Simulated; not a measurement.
# AlAs, r2SCAN: a self-consistent calculation at fixed positions

Program: an electronic-structure code (development build), plane waves with its own PAW datasets. The cell matches entry 1540257 of the Crystallography Open Database, at 0.982 times its volume per atom.

## Input

Lengths are in Å, energies in eV and positions fractional. Keys for the starting density, mixing and convergence are left out.

```yaml
crystal:
  lattice:
    - [0.0, 2.81356251, 2.81356251]
    - [2.81356251, 0.0, 2.81356251]
    - [2.81356251, 2.81356251, 0.0]
  atoms:
    - { symbol: Al, position: [0.0, 0.0, 0.0] }
    - { symbol: As, position: [0.25, 0.25, 0.25] }
kpoints:
  mp_grid: { grid: [6, 6, 6], shift: [0.0, 0.0, 0.0] }
magnetization:
  spin_polarized: false
scf:
  occupations: { method: fermi_dirac }
  lower_state_search: "off"
hamiltonian:
  pseudopotentials: { kind: paw }
  xc: r2scan
basis:
  ecutwfc: 500
```

## Result

- Free energy: -5406.2270 eV per cell, -2703.1135 eV per atom (its zero depends on the PAW datasets)
- Energy extrapolated to zero smearing: -5406.2270 eV per cell
- Valence electrons: 18
- k-points at the start of the run: 16
- Spin: not polarised

Electrons near each atom are the smooth valence density's integral over a sphere (radii in Å: Al 1.40, As 1.40). The spheres may overlap, only waves up to 11 Å⁻¹ are summed, and the values aren't ionic charges.

| Atom | Electrons |
|---|---|
| Al 1 | 2.23 |
| As 2 | 14.39 |

Long-wave Fourier components of the smooth valence density, as its integral over the cell times exp(-iG·r), in electrons:

| h k l | d, Å | Re | Im |
|---|---|---|---|
| 0 0 1 | 3.249 | 0.64 | -10.7 |
| 0 1 0 | 3.249 | 0.64 | -10.7 |
| 1 0 0 | 3.249 | 0.64 | -10.7 |
| 1 1 1 | 3.249 | 0.64 | 10.7 |
| 0 1 1 | 2.814 | -9.33 | 0.00 |
| 1 0 1 | 2.814 | -9.33 | 0.00 |
| 1 1 0 | 2.814 | -9.33 | 0.00 |
| 1 2 1 | 1.990 | 6.95 | 0.00 |
| 2 1 1 | 1.990 | 6.95 | 0.00 |
| 0 1 -1 | 1.990 | 6.95 | 0.00 |
| 1 0 -1 | 1.990 | 6.95 | 0.00 |
| 1 1 2 | 1.990 | 6.95 | 0.00 |
| 1 -1 0 | 1.990 | 6.95 | 0.00 |
| 0 1 2 | 1.697 | -0.20 | 5.85 |

This state isn't known to be the ground state.
